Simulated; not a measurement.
# N2Nb2Cr2, PBE: a self-consistent calculation at fixed positions

Program: an electronic-structure code (development build), plane waves with its own PAW datasets. The cell matches entry 1528599 of the Crystallography Open Database, at 0.990 times its volume per atom.

## Input

Lengths are in Å, energies in eV and positions fractional. Keys for the starting density, mixing and convergence are left out.

```yaml
crystal:
  lattice:
    - [3.02638041, 0.0, 0.0]
    - [0.0, 3.02638041, 0.0]
    - [0.0, 0.0, 7.36515562]
  atoms:
    - { symbol: "N", position: [0.0, 0.5, 0.35] }
    - { symbol: "N", position: [0.5, 0.0, 0.65] }
    - { symbol: Nb, position: [0.0, 0.5, 0.669], spin: 1.0 }
    - { symbol: Nb, position: [0.5, 0.0, 0.331], spin: 1.0 }
    - { symbol: Cr, position: [0.0, 0.5, 0.088], spin: 3.0 }
    - { symbol: Cr, position: [0.5, 0.0, 0.912], spin: 3.0 }
kpoints:
  mp_grid: { grid: [6, 6, 3], shift: [0.0, 0.0, 0.5] }
magnetization:
  spin_polarized: true
scf:
  occupations: { method: fermi_dirac }
hamiltonian:
  pseudopotentials: { kind: paw }
  xc: pbe
basis:
  ecutwfc: 420
```

## Result

- Free energy: -16632.5366 eV per cell, -2772.0894 eV per atom (its zero depends on the PAW datasets)
- Energy extrapolated to zero smearing: -16632.4893 eV per cell
- Valence electrons: 64
- k-points at the start of the run: 20
- Spin: collinear, with every site's spin moment under 0.01 μB

Electrons near each atom are the smooth valence density's integral over a sphere (radii in Å: N 1.02, Nb 1.40, Cr 1.40). The spheres may overlap, only waves up to 11 Å⁻¹ are summed, and the values aren't ionic charges.

| Atom | Electrons |
|---|---|
| N 1 | 5.16 |
| N 2 | 5.16 |
| Nb 3 | 11.77 |
| Nb 4 | 11.77 |
| Cr 5 | 13.98 |
| Cr 6 | 13.98 |

Long-wave Fourier components of the smooth valence density, as its integral over the cell times exp(-iG·r), in electrons:

| h k l | d, Å | Re | Im |
|---|---|---|---|
| 0 0 1 | 7.365 | 5.50 | 0.00 |
| 0 0 2 | 3.683 | -1.53 | 0.00 |
| 0 1 1 | 2.799 | 0.00 | 3.59 |
| 0 1 -1 | 2.799 | 0.00 | -3.59 |
| 1 0 1 | 2.799 | 0.00 | -3.59 |
| 1 0 -1 | 2.799 | 0.00 | 3.59 |
| 0 0 3 | 2.455 | 14.3 | 0.00 |
| 0 1 2 | 2.338 | 0.00 | 16.9 |
| 0 1 -2 | 2.338 | 0.00 | -16.9 |
| 1 0 2 | 2.338 | 0.00 | -16.9 |
| 1 0 -2 | 2.338 | 0.00 | 16.9 |
| 1 1 0 | 2.140 | -27.1 | 0.00 |
| 1 -1 0 | 2.140 | -27.1 | 0.00 |
| 1 1 1 | 2.055 | -5.07 | 0.00 |

This state isn't known to be the ground state.
